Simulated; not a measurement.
# BaF8B2, PBE: a self-consistent calculation at fixed positions

Program: an electronic-structure code (development build), plane waves with its own PAW datasets. The cell is disordered. It was generated, and needn't be a real material.

## Input

Lengths are in Å, energies in eV and positions fractional. Keys for the starting density, mixing and convergence are left out.

```yaml
crystal:
  lattice:
    - [5.825934, -0.697368, -0.530587]
    - [0.517761, 5.307731, -0.424068]
    - [-0.713466, -1.060008, 5.193073]
  atoms:
    - { symbol: Ba, position: [0.571344, 0.836816, 0.064467] }
    - { symbol: F, position: [0.028853, 0.763221, 0.851146] }
    - { symbol: F, position: [0.076451, 0.660451, 0.175347] }
    - { symbol: F, position: [0.426679, 0.556162, 0.450727] }
    - { symbol: F, position: [0.277819, 0.877162, 0.527321] }
    - { symbol: F, position: [0.757494, 0.537658, 0.542748] }
    - { symbol: F, position: [0.724396, 0.260037, 0.815521] }
    - { symbol: F, position: [0.085931, 0.579219, 0.508333] }
    - { symbol: F, position: [0.94721, 0.316476, 0.145604] }
    - { symbol: B, position: [0.06765, 0.135602, 0.784706] }
    - { symbol: B, position: [0.22421, 0.21201, 0.405718] }
kpoints:
  mp_grid: { grid: [3, 4, 4], shift: [0.5, 0.5, 0.0] }
magnetization:
  spin_polarized: false
scf:
  occupations: { method: fermi_dirac, width: 0.1214 }
  lower_state_search: "off"
hamiltonian:
  pseudopotentials: { kind: paw }
  xc: pbe
total_charge: 2
basis:
  ecutwfc: 420
```

## Result

- Free energy: -12712.9687 eV per cell, -1155.7244 eV per atom (its zero depends on the PAW datasets)
- Energy extrapolated to zero smearing: -12712.7835 eV per cell
- Valence electrons: 70
- k-points at the start of the run: 24
- Spin: not polarised

Electrons near each atom are the smooth valence density's integral over a sphere (radii in Å: Ba 1.40, F 0.96, B 1.15). The spheres may overlap, only waves up to 11 Å⁻¹ are summed, and the values aren't ionic charges.

| Atom | Electrons |
|---|---|
| Ba 1 | 7.16 |
| F 2 | 6.43 |
| F 3 | 6.41 |
| F 4 | 6.43 |
| F 5 | 6.48 |
| F 6 | 6.37 |
| F 7 | 6.45 |
| F 8 | 6.42 |
| F 9 | 6.44 |
| B 10 | 1.67 |
| B 11 | 1.70 |

Long-wave Fourier components of the smooth valence density, as its integral over the cell times exp(-iG·r), in electrons:

| h k l | d, Å | Re | Im |
|---|---|---|---|
| 1 0 0 | 5.761 | 12.1 | -1.53 |
| 0 1 0 | 5.111 | -14.0 | 12.9 |
| 0 0 1 | 5.011 | -7.04 | -0.16 |
| 0 1 -1 | 4.262 | 9.33 | -10.3 |
| 1 0 -1 | 4.245 | 11.8 | 11.3 |
| 1 -1 0 | 3.975 | -19.0 | -5.23 |
| 1 1 0 | 3.688 | 6.16 | -3.11 |
| 1 1 -1 | 3.631 | -1.66 | -2.85 |
| 1 0 1 | 3.442 | -0.02 | 8.59 |
| 1 -1 1 | 3.252 | 7.78 | 6.01 |
| 0 1 1 | 3.144 | 11.8 | -0.77 |
| 1 -1 -1 | 2.992 | -12.6 | 4.77 |
| 2 0 0 | 2.880 | 4.01 | -6.22 |
| 2 0 -1 | 2.759 | 8.99 | 3.92 |

This state isn't known to be the ground state.
